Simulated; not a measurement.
# In4S4, r2SCAN with spin-orbit coupling: a self-consistent calculation at fixed positions

Program: an electronic-structure code (development build), plane waves with its own PAW datasets. The cell matches entry 9008787 of the Crystallography Open Database, at 1.016 times its volume per atom.

## Input

Lengths are in Å, energies in eV and positions fractional. Keys for the starting density, mixing and convergence are left out.

```yaml
crystal:
  lattice:
    - [4.464781, 0.0, 0.0]
    - [0.0, 10.696578, 0.0]
    - [0.0, 0.0, 3.960206]
  atoms:
    - { symbol: In, position: [0.125, 0.121, 0.25] }
    - { symbol: In, position: [0.875, 0.879, 0.75] }
    - { symbol: In, position: [0.625, 0.379, 0.75] }
    - { symbol: In, position: [0.375, 0.621, 0.25] }
    - { symbol: S, position: [0.505, 0.855, 0.25] }
    - { symbol: S, position: [0.495, 0.145, 0.75] }
    - { symbol: S, position: [0.005, 0.645, 0.75] }
    - { symbol: S, position: [0.995, 0.355, 0.25] }
kpoints:
  mp_grid: { grid: [4, 2, 5], shift: [0.5, 0.5, 0.5] }
magnetization:
  noncollinear: true
  spin_orbit: true
scf:
  occupations: { method: fermi_dirac }
hamiltonian:
  pseudopotentials: { kind: paw_fr }
  xc: r2scan
basis:
  ecutwfc: 500
```

## Result

- Free energy: -26034.2495 eV per cell, -3254.2812 eV per atom (its zero depends on the PAW datasets)
- Energy extrapolated to zero smearing: -26034.1821 eV per cell
- Valence electrons: 76
- k-points at the start of the run: 6
- Spin: spinor wavefunctions, with every site's spin moment under 0.01 μB

Electrons near each atom are the smooth valence density's integral over a sphere (radii in Å: In 1.40, S 1.32). The spheres may overlap, only waves up to 11 Å⁻¹ are summed, and the values aren't ionic charges.

| Atom | Electrons |
|---|---|
| In 1 | 11.34 |
| In 2 | 11.34 |
| In 3 | 11.34 |
| In 4 | 11.34 |
| S 5 | 5.33 |
| S 6 | 5.33 |
| S 7 | 5.33 |
| S 8 | 5.33 |

Long-wave Fourier components of the smooth valence density, as the integral over the cell of the density times exp(-iG·r), in electrons:

| h k l | d, Å | Re | Im |
|---|---|---|---|
| 0 2 0 | 5.348 | -2.42 | 0.00 |
| 1 1 0 | 4.120 | 9.70 | 0.00 |
| 1 -1 0 | 4.120 | 9.70 | 0.00 |
| 1 2 0 | 3.428 | -24.0 | 0.00 |
| 1 -2 0 | 3.428 | 24.0 | 0.00 |
| 0 2 1 | 3.183 | -20.2 | 0.00 |
| 0 2 -1 | 3.183 | 20.2 | 0.00 |
| 1 0 1 | 2.963 | -20.6 | 0.00 |
| 1 0 -1 | 2.963 | 20.6 | 0.00 |
| 1 1 1 | 2.855 | -21.7 | 0.00 |
| 1 1 -1 | 2.855 | 21.7 | 0.00 |
| 1 -1 1 | 2.855 | 21.7 | 0.00 |
| 1 -1 -1 | 2.855 | -21.7 | 0.00 |
| 1 3 0 | 2.786 | -4.34 | 0.00 |

This state isn't known to be the ground state.
